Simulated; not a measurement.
# Zn5Y, a composed functional: a self-consistent calculation at fixed positions

Program: an electronic-structure code (development build), plane waves with its own PAW datasets. The cell is a known structure type with other elements put in, at an estimated volume. It was generated, and needn't be a real material.

## Input

Lengths are in Å, energies in eV and positions fractional. Keys for the starting density, mixing and convergence are left out.

```yaml
crystal:
  lattice:
    - [2.676124, 4.63518, 0.0]
    - [-2.676124, 4.63518, 0.0]
    - [0.0, 0.0, 4.167362]
  atoms:
    - { symbol: Zn, position: [0.3333, 0.3334, 0.0] }
    - { symbol: Zn, position: [0.6666, 0.6667, 0.0] }
    - { symbol: "Y", position: [0.0, 0.0, 0.0] }
    - { symbol: Zn, position: [0.5, 0.5, 0.5] }
    - { symbol: Zn, position: [0.5, 0.0, 0.5] }
    - { symbol: Zn, position: [0.0, 0.5, 0.5] }
kpoints:
  mp_grid: { grid: [4, 4, 4], shift: [0.0, 0.0, 0.5] }
magnetization:
  spin_polarized: false
scf:
  occupations: { method: fermi_dirac }
  lower_state_search: "off"
hamiltonian:
  pseudopotentials: { kind: paw }
  xc: { exchange: r2scan, correlation: pbe }
basis:
  ecutwfc: 500
```

## Result

- Free energy: -20486.4335 eV per cell, -3414.4056 eV per atom (its zero depends on the PAW datasets)
- Energy extrapolated to zero smearing: -20486.3821 eV per cell
- Valence electrons: 71
- k-points at the start of the run: 14
- Spin: not polarised

Electrons near each atom are the smooth valence density's integral over a sphere (radii in Å: Zn 1.40, Y 1.40). The spheres may overlap, only waves up to 11 Å⁻¹ are summed, and the values aren't ionic charges.

| Atom | Electrons |
|---|---|
| Zn 1 | 11.47 |
| Zn 2 | 11.47 |
| Y 3 | 8.71 |
| Zn 4 | 11.46 |
| Zn 5 | 11.46 |
| Zn 6 | 11.46 |

Long-wave Fourier components of the smooth valence density, as its integral over the cell times exp(-iG·r), in electrons:

| h k l | d, Å | Re | Im |
|---|---|---|---|
| 0 1 0 | 4.635 | -12.7 | 0.00 |
| 1 0 0 | 4.635 | -12.7 | 0.00 |
| 1 1 0 | 4.635 | -12.7 | 0.00 |
| 0 0 1 | 4.167 | -2.77 | 0.00 |
| 1 0 1 | 3.099 | 5.33 | 0.00 |
| 1 0 -1 | 3.099 | 5.33 | 0.00 |
| 0 1 1 | 3.099 | 5.33 | 0.00 |
| 0 1 -1 | 3.099 | 5.33 | 0.00 |
| 1 1 1 | 3.099 | 5.33 | 0.00 |
| 1 1 -1 | 3.099 | 5.33 | 0.00 |
| 1 -1 0 | 2.676 | 12.3 | 0.01 |
| 1 2 0 | 2.676 | 12.3 | -0.01 |
| 2 1 0 | 2.676 | 12.3 | 0.01 |
| 0 2 0 | 2.318 | 17.9 | 0.00 |

This state isn't known to be the ground state.
